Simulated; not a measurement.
# SnMn3Co, a composed functional: a self-consistent calculation at fixed positions

Program: an electronic-structure code (development build), plane waves with its own PAW datasets. The cell is a known structure type with other elements put in, at an estimated volume. It was generated, and needn't be a real material.

## Input

Lengths are in Å, energies in eV and positions fractional. Keys for the starting density, mixing and convergence are left out.

```yaml
crystal:
  lattice:
    - [4.128347, 0.0, 0.0]
    - [0.0, 4.128347, 0.0]
    - [0.0, 0.0, 4.128347]
  atoms:
    - { symbol: Sn, position: [0.0, 0.0, 0.0] }
    - { symbol: Mn, position: [0.0, 0.5, 0.5] }
    - { symbol: Mn, position: [0.5, 0.0, 0.5] }
    - { symbol: Mn, position: [0.5, 0.5, 0.0] }
    - { symbol: Co, position: [0.5, 0.5, 0.5] }
kpoints:
  mp_grid: { grid: [4, 4, 4], shift: [0.0, 0.0, 0.0] }
magnetization:
  spin_polarized: false
scf:
  occupations: { method: fermi_dirac }
  lower_state_search: "off"
hamiltonian:
  pseudopotentials: { kind: paw }
  xc: { exchange: { pbe: 0.28, slater: 0.72 }, correlation: pbe }
basis:
  ecutwfc: 420
```

## Result

- Free energy: -22448.7293 eV per cell, -4489.7459 eV per atom (its zero depends on the PAW datasets)
- Energy extrapolated to zero smearing: -22448.5376 eV per cell
- Valence electrons: 76
- k-points at the start of the run: 10
- Spin: not polarised

Electrons near each atom are the smooth valence density's integral over a sphere (radii in Å: Sn 1.40, Mn 1.40, Co 1.39). The spheres may overlap, only waves up to 11 Å⁻¹ are summed, and the values aren't ionic charges.

| Atom | Electrons |
|---|---|
| Sn 1 | 12.26 |
| Mn 2 | 15.03 |
| Mn 3 | 15.03 |
| Mn 4 | 15.03 |
| Co 5 | 18.65 |

Long-wave Fourier components of the smooth valence density, as its integral over the cell times exp(-iG·r), in electrons:

| h k l | d, Å | Re | Im |
|---|---|---|---|
| 0 0 1 | 4.128 | -16.3 | 0.00 |
| 0 1 0 | 4.128 | -16.3 | 0.00 |
| 1 0 0 | 4.128 | -16.3 | 0.00 |
| 0 1 1 | 2.919 | 10.1 | 0.00 |
| 0 1 -1 | 2.919 | 10.1 | 0.00 |
| 1 0 1 | 2.919 | 10.1 | 0.00 |
| 1 0 -1 | 2.919 | 10.1 | 0.00 |
| 1 1 0 | 2.919 | 10.1 | 0.00 |
| 1 -1 0 | 2.919 | 10.1 | 0.00 |
| 1 1 1 | 2.384 | 21.8 | 0.00 |
| 1 1 -1 | 2.384 | 21.8 | 0.00 |
| 1 -1 1 | 2.384 | 21.8 | 0.00 |
| 1 -1 -1 | 2.384 | 21.8 | 0.00 |
| 0 0 2 | 2.064 | 38.2 | 0.00 |

This state isn't known to be the ground state.
